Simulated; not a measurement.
# TlAsF6, PBE: a self-consistent calculation at fixed positions

Program: an electronic-structure code (development build), plane waves with its own PAW datasets. The cell is disordered. It was generated, and needn't be a real material.

## Input

Lengths are in Å, energies in eV and positions fractional. Keys for the starting density, mixing and convergence are left out.

```yaml
crystal:
  lattice:
    - [5.421057, 0.638639, 0.48578]
    - [0.296914, 4.582003, -1.113825]
    - [-0.75937, -0.118993, 4.520724]
  atoms:
    - { symbol: Tl, position: [0.681555, 0.047766, 0.073554] }
    - { symbol: As, position: [0.162382, 0.336498, 0.381128] }
    - { symbol: F, position: [0.513189, 0.564436, 0.693104] }
    - { symbol: F, position: [0.983377, 0.896655, 0.573197] }
    - { symbol: F, position: [0.866811, 0.412689, 0.800483] }
    - { symbol: F, position: [0.379546, 0.827137, 0.391436] }
    - { symbol: F, position: [0.732767, 0.618339, 0.380513] }
    - { symbol: F, position: [0.217913, 0.760023, 0.96796] }
kpoints:
  mp_grid: { grid: [4, 4, 4], shift: [0.0, 0.5, 0.0] }
magnetization:
  spin_polarized: false
scf:
  occupations: { method: fermi_dirac }
  lower_state_search: "off"
hamiltonian:
  pseudopotentials: { kind: paw }
  xc: pbe
basis:
  ecutwfc: 420
```

## Result

- Free energy: -21136.9975 eV per cell, -2642.1247 eV per atom (its zero depends on the PAW datasets)
- Energy extrapolated to zero smearing: -21136.8660 eV per cell
- Valence electrons: 70
- k-points at the start of the run: 32
- Spin: not polarised

Electrons near each atom are the smooth valence density's integral over a sphere (radii in Å: Tl 1.40, As 1.40, F 0.96). The spheres may overlap, only waves up to 11 Å⁻¹ are summed, and the values aren't ionic charges.

| Atom | Electrons |
|---|---|
| Tl 1 | 11.03 |
| As 2 | 13.00 |
| F 3 | 6.49 |
| F 4 | 6.51 |
| F 5 | 6.52 |
| F 6 | 6.51 |
| F 7 | 6.52 |
| F 8 | 6.48 |

Long-wave Fourier components of the smooth valence density, as its integral over the cell times exp(-iG·r), in electrons:

| h k l | d, Å | Re | Im |
|---|---|---|---|
| 1 0 0 | 5.410 | 2.60 | 0.33 |
| 0 1 0 | 4.508 | -4.55 | 6.14 |
| 0 0 1 | 4.414 | -9.39 | -4.51 |
| 1 1 0 | 3.726 | 0.49 | -6.09 |
| 0 1 -1 | 3.666 | 12.0 | 4.64 |
| 1 0 -1 | 3.489 | 1.05 | 5.03 |
| 1 0 1 | 3.355 | -9.08 | 8.69 |
| 1 1 -1 | 3.264 | 5.01 | -4.68 |
| 1 -1 0 | 3.249 | -2.19 | 8.38 |
| 1 -1 1 | 2.848 | -10.6 | -0.28 |
| 0 1 1 | 2.810 | 3.98 | -6.40 |
| 2 0 0 | 2.705 | -7.97 | -5.45 |
| 1 1 1 | 2.558 | 8.55 | 21.8 |
| 2 1 0 | 2.476 | -5.53 | 2.25 |

This state isn't known to be the ground state.
